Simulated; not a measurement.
# Tm3Pd6Si6, r2SCAN: a self-consistent calculation at fixed positions

Program: an electronic-structure code (development build), plane waves with its own PAW datasets. The cell is a slab in vacuum. It was generated, and needn't be a real material.

## Input

Lengths are in Å, energies in eV and positions fractional. Keys for the starting density, mixing and convergence are left out.

```yaml
crystal:
  lattice:
    - [4.138609, 0.0, 0.0]
    - [-0.027601, 4.164666, 0.0]
    - [0.0, 0.0, 24.697557]
  atoms:
    - { symbol: Tm, position: [0.31909, 0.292615, 0.120168] }
    - { symbol: Tm, position: [0.855546, 0.802794, 0.31795] }
    - { symbol: Tm, position: [0.359241, 0.352129, 0.529953] }
    - { symbol: Pd, position: [0.810825, 0.303658, 0.02964] }
    - { symbol: Pd, position: [0.290928, 0.803524, 0.234949] }
    - { symbol: Pd, position: [0.818015, 0.295529, 0.436876] }
    - { symbol: Pd, position: [0.315636, 0.812966, 0.021544] }
    - { symbol: Pd, position: [0.891317, 0.322038, 0.232574] }
    - { symbol: Pd, position: [0.33183, 0.847549, 0.431382] }
    - { symbol: Si, position: [0.815392, 0.733897, 0.175011] }
    - { symbol: Si, position: [0.382594, 0.374623, 0.384129] }
    - { symbol: Si, position: [0.81016, 0.846144, 0.577917] }
    - { symbol: Si, position: [0.842797, 0.805264, 0.084348] }
    - { symbol: Si, position: [0.342824, 0.35411, 0.279772] }
    - { symbol: Si, position: [0.865105, 0.869601, 0.481946] }
kpoints:
  mp_grid: { grid: [4, 4, 1], shift: [0.0, 0.0, 0.0] }
magnetization:
  spin_polarized: false
scf:
  occupations: { method: fermi_dirac, width: 0.099 }
  lower_state_search: standard
hamiltonian:
  pseudopotentials: { kind: paw }
  xc: r2scan
basis:
  ecutwfc: 500
```

## Result

- Free energy: -84521.1970 eV per cell, -5634.7465 eV per atom (its zero depends on the PAW datasets)
- Energy extrapolated to zero smearing: -84520.6793 eV per cell
- Valence electrons: 201
- k-points at the start of the run: 10
- Spin: not polarised

Electrons near each atom are the smooth valence density's integral over a sphere (radii in Å: Tm 1.40, Pd 1.40, Si 1.40). The spheres may overlap, only waves up to 11 Å⁻¹ are summed, and the values aren't ionic charges.

| Atom | Electrons |
|---|---|
| Tm 1 | 20.82 |
| Tm 2 | 20.90 |
| Tm 3 | 20.81 |
| Pd 4 | 17.28 |
| Pd 5 | 17.73 |
| Pd 6 | 17.77 |
| Pd 7 | 17.20 |
| Pd 8 | 17.79 |
| Pd 9 | 17.67 |
| Si 10 | 3.71 |
| Si 11 | 3.72 |
| Si 12 | 3.05 |
| Si 13 | 3.62 |
| Si 14 | 4.01 |
| Si 15 | 4.10 |

Long-wave Fourier components of the smooth valence density, as its integral over the cell times exp(-iG·r), in electrons:

| h k l | d, Å | Re | Im |
|---|---|---|---|
| 0 0 1 | 24.698 | -14.9 | -98.3 |
| 0 0 2 | 12.349 | 32.3 | -9.51 |
| 0 0 3 | 8.232 | -5.76 | -14.8 |
| 0 0 4 | 6.174 | 42.7 | -13.9 |
| 0 0 5 | 4.939 | 5.92 | -36.6 |
| 0 1 0 | 4.165 | -6.10 | -12.5 |
| 1 0 0 | 4.138 | -0.64 | -16.4 |
| 0 0 6 | 4.116 | -11.7 | -10.4 |
| 0 1 1 | 4.107 | 6.53 | -4.92 |
| 0 1 -1 | 4.107 | -4.62 | -1.06 |
| 1 0 1 | 4.082 | 2.48 | -17.7 |
| 1 0 -1 | 4.082 | 3.76 | 8.32 |
| 0 1 2 | 3.946 | -36.2 | -10.6 |
| 0 1 -2 | 3.946 | 24.0 | -39.2 |

This state isn't known to be the ground state.
